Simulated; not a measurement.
# Zn2CaEu2, r2SCAN: a self-consistent calculation at fixed positions

Program: an electronic-structure code (development build), plane waves with its own PAW datasets. The cell is a known structure type with other elements put in, at an estimated volume. It was generated, and needn't be a real material.

## Input

Lengths are in Å, energies in eV and positions fractional. Keys for the starting density, mixing and convergence are left out.

```yaml
crystal:
  lattice:
    - [4.579141, 0.0, 0.0]
    - [-2.28957, 3.965653, 0.0]
    - [0.0, 0.0, 7.696173]
  atoms:
    - { symbol: Zn, position: [0.3333, 0.6667, 0.6307] }
    - { symbol: Zn, position: [0.6667, 0.3333, 0.3693] }
    - { symbol: Ca, position: [0.0, 0.0, 0.0] }
    - { symbol: Eu, position: [0.3333, 0.6667, 0.2571] }
    - { symbol: Eu, position: [0.6667, 0.3333, 0.7429] }
kpoints:
  mp_grid: { grid: [5, 5, 3], shift: [0.0, 0.0, 0.5] }
magnetization:
  spin_polarized: false
scf:
  occupations: { method: fermi_dirac, width: 0.0193 }
hamiltonian:
  pseudopotentials: { kind: paw }
  xc: r2scan
basis:
  ecutwfc: 500
```

## Result

- Free energy: -26016.1607 eV per cell, -5203.2321 eV per atom (its zero depends on the PAW datasets)
- Energy extrapolated to zero smearing: -26016.1490 eV per cell
- Valence electrons: 68
- k-points at the start of the run: 38 (the crystal's symmetry wasn't imposed)
- Spin: not polarised

Electrons near each atom are the smooth valence density's integral over a sphere (radii in Å: Zn 1.40, Ca 1.40, Eu 1.40). The spheres may overlap, only waves up to 11 Å⁻¹ are summed, and the values aren't ionic charges.

| Atom | Electrons |
|---|---|
| Zn 1 | 11.26 |
| Zn 2 | 11.26 |
| Ca 3 | 8.47 |
| Eu 4 | 14.83 |
| Eu 5 | 14.83 |

Long-wave Fourier components of the smooth valence density, as its integral over the cell times exp(-iG·r), in electrons:

| h k l | d, Å | Re | Im |
|---|---|---|---|
| 0 0 1 | 7.696 | -7.91 | 0.00 |
| 0 1 0 | 3.966 | -14.6 | 0.00 |
| 1 0 0 | 3.966 | -14.6 | 0.00 |
| 1 -1 0 | 3.966 | -14.7 | 0.00 |
| 0 0 2 | 3.848 | -17.7 | 0.00 |
| 0 1 1 | 3.525 | 20.0 | 0.00 |
| 0 1 -1 | 3.525 | 5.73 | 0.00 |
| 1 0 1 | 3.525 | 5.73 | 0.00 |
| 1 0 -1 | 3.525 | 20.0 | 0.00 |
| 1 -1 1 | 3.525 | 20.0 | 0.00 |
| 1 -1 -1 | 3.525 | 5.74 | 0.00 |
| 0 1 2 | 2.762 | 26.9 | 0.00 |
| 0 1 -2 | 2.762 | 2.21 | -0.01 |
| 1 0 2 | 2.762 | 2.20 | -0.01 |

This state isn't known to be the ground state.
